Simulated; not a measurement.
# Ir2Au4, HSE06: a self-consistent calculation at fixed positions

Program: an electronic-structure code (development build), plane waves with its own PAW datasets. The cell is a known structure type with other elements put in, at an estimated volume. It was generated, and needn't be a real material.

## Input

Lengths are in Å, energies in eV and positions fractional. Keys for the starting density, mixing and convergence are left out.

```yaml
crystal:
  lattice:
    - [-2.919604, 2.919604, 2.569304]
    - [2.919604, -2.919604, 2.569304]
    - [2.919604, 2.919604, -2.569304]
  atoms:
    - { symbol: Ir, position: [0.25, 0.25, 0.0] }
    - { symbol: Ir, position: [0.75, 0.75, 0.0] }
    - { symbol: Au, position: [0.658, 0.158, 0.816] }
    - { symbol: Au, position: [0.158, 0.342, 0.5] }
    - { symbol: Au, position: [0.342, 0.842, 0.184] }
    - { symbol: Au, position: [0.842, 0.658, 0.5] }
kpoints:
  mp_grid: { grid: [3, 3, 3], shift: [0, 0, 0] }
magnetization:
  spin_polarized: false
scf:
  occupations: { method: fermi_dirac, width: 0.0717 }
hamiltonian:
  pseudopotentials: { kind: paw }
  xc: hse06
basis:
  ecutwfc: 420
```

## Result

The hybrid ran on the mesh above. Its free energy and density were then corrected to a 5×5×4 mesh, by adding the change that a PBE run showed between the two meshes.

- Free energy: -76477.1414 eV per cell, -12746.1902 eV per atom (its zero depends on the PAW datasets)
- Valence electrons: 110
- k-points at the start of the run: 6
- Spin: not polarised

Electrons near each atom are the smooth valence density's integral over a sphere (radii in Å: Ir 1.40, Au 1.40). The spheres may overlap, only waves up to 11 Å⁻¹ are summed, and the values aren't ionic charges.

| Atom | Electrons |
|---|---|
| Ir 1 | 16.68 |
| Ir 2 | 16.68 |
| Au 3 | 18.30 |
| Au 4 | 18.30 |
| Au 5 | 18.30 |
| Au 6 | 18.30 |

Long-wave Fourier components of the smooth valence density, as its integral over the cell times exp(-iG·r), in electrons:

| h k l | d, Å | Re | Im |
|---|---|---|---|
| 0 0 1 | 4.129 | 7.93 | 0.00 |
| 1 -1 0 | 4.129 | 7.94 | 0.00 |
| 1 -1 1 | 2.920 | 0.91 | 0.00 |
| 1 -1 -1 | 2.920 | 0.91 | 0.00 |
| 1 1 -1 | 2.569 | 23.3 | 0.00 |
| 0 1 1 | 2.328 | 27.2 | 0.00 |
| 0 1 -2 | 2.328 | -27.2 | 0.00 |
| 1 0 1 | 2.328 | -27.2 | 0.00 |
| 1 0 -2 | 2.328 | 27.2 | 0.00 |
| 1 -2 0 | 2.328 | -27.2 | 0.00 |
| 1 -2 1 | 2.328 | 27.2 | 0.00 |
| 2 -1 0 | 2.328 | 27.2 | 0.00 |
| 2 -1 -1 | 2.328 | -27.2 | 0.00 |
| 0 2 -1 | 2.181 | -22.9 | 0.00 |

This state isn't known to be the ground state.
